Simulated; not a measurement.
# Ta4S8Tl4, PBE: a self-consistent calculation at fixed positions

Program: an electronic-structure code (development build), plane waves with its own PAW datasets. The cell is a known structure type with other elements put in, at an estimated volume. It was generated, and needn't be a real material.

## Input

Lengths are in Å, energies in eV and positions fractional. Keys for the starting density, mixing and convergence are left out.

```yaml
crystal:
  lattice:
    - [7.913797, 0.0, 0.0]
    - [0.0, 6.08154, 0.0]
    - [-3.410211, 0.0, 6.754286]
  atoms:
    - { symbol: Ta, position: [0.4904, 0.4846, 0.1994] }
    - { symbol: Ta, position: [0.5096, 0.9846, 0.3006] }
    - { symbol: Ta, position: [0.5096, 0.5154, 0.8006] }
    - { symbol: Ta, position: [0.4904, 0.0154, 0.6994] }
    - { symbol: S, position: [0.1804, 0.7501, 0.091] }
    - { symbol: S, position: [0.8196, 0.2501, 0.409] }
    - { symbol: S, position: [0.8196, 0.2499, 0.909] }
    - { symbol: S, position: [0.1804, 0.7499, 0.591] }
    - { symbol: S, position: [0.7276, 0.7431, 0.6378] }
    - { symbol: S, position: [0.2724, 0.2431, 0.8622] }
    - { symbol: S, position: [0.2724, 0.2569, 0.3622] }
    - { symbol: S, position: [0.7276, 0.7569, 0.1378] }
    - { symbol: Tl, position: [0.3985, 0.6526, 0.4442] }
    - { symbol: Tl, position: [0.6015, 0.1526, 0.0558] }
    - { symbol: Tl, position: [0.6015, 0.3474, 0.5558] }
    - { symbol: Tl, position: [0.3985, 0.8474, 0.9442] }
kpoints:
  mp_grid: { grid: [3, 3, 3], shift: [0.0, 0.5, 0.0] }
magnetization:
  spin_polarized: false
scf:
  occupations: { method: cold, width: 0.0171 }
  lower_state_search: "off"
hamiltonian:
  pseudopotentials: { kind: paw }
  xc: pbe
basis:
  ecutwfc: 420
```

## Result

- Free energy: -92700.3350 eV per cell, -5793.7709 eV per atom (its zero depends on the PAW datasets)
- Energy extrapolated to zero smearing: -92700.3350 eV per cell
- Valence electrons: 152
- k-points at the start of the run: 10
- Spin: not polarised

Electrons near each atom are the smooth valence density's integral over a sphere (radii in Å: Ta 1.40, S 1.32, Tl 1.40). The spheres may overlap, only waves up to 11 Å⁻¹ are summed, and the values aren't ionic charges.

| Atom | Electrons |
|---|---|
| Ta 1 | 11.50 |
| Ta 2 | 11.50 |
| Ta 3 | 11.50 |
| Ta 4 | 11.50 |
| S 5 | 5.32 |
| S 6 | 5.32 |
| S 7 | 5.32 |
| S 8 | 5.32 |
| S 9 | 5.40 |
| S 10 | 5.40 |
| S 11 | 5.40 |
| S 12 | 5.40 |
| Tl 13 | 12.30 |
| Tl 14 | 12.30 |
| Tl 15 | 12.30 |
| Tl 16 | 12.30 |

Long-wave Fourier components of the smooth valence density, as its integral over the cell times exp(-iG·r), in electrons:

| h k l | d, Å | Re | Im |
|---|---|---|---|
| 1 0 0 | 7.064 | -75.5 | 0.00 |
| 1 1 0 | 4.609 | 17.2 | 0.00 |
| 1 -1 0 | 4.609 | -17.2 | 0.00 |
| 0 1 1 | 4.519 | 9.31 | 0.00 |
| 0 1 -1 | 4.519 | 9.31 | 0.00 |
| 1 1 -1 | 4.468 | -11.9 | 0.00 |
| 1 -1 -1 | 4.468 | -11.9 | 0.00 |
| 1 0 -2 | 3.781 | -5.55 | 0.00 |
| 2 0 0 | 3.532 | 19.7 | 0.00 |
| 0 0 2 | 3.377 | 2.69 | 0.00 |
| 1 1 1 | 3.373 | 1.47 | 0.00 |
| 1 -1 1 | 3.373 | 1.47 | 0.00 |
| 2 1 -1 | 3.309 | 4.72 | 0.00 |
| 2 -1 -1 | 3.309 | 4.72 | 0.00 |

This state isn't known to be the ground state.
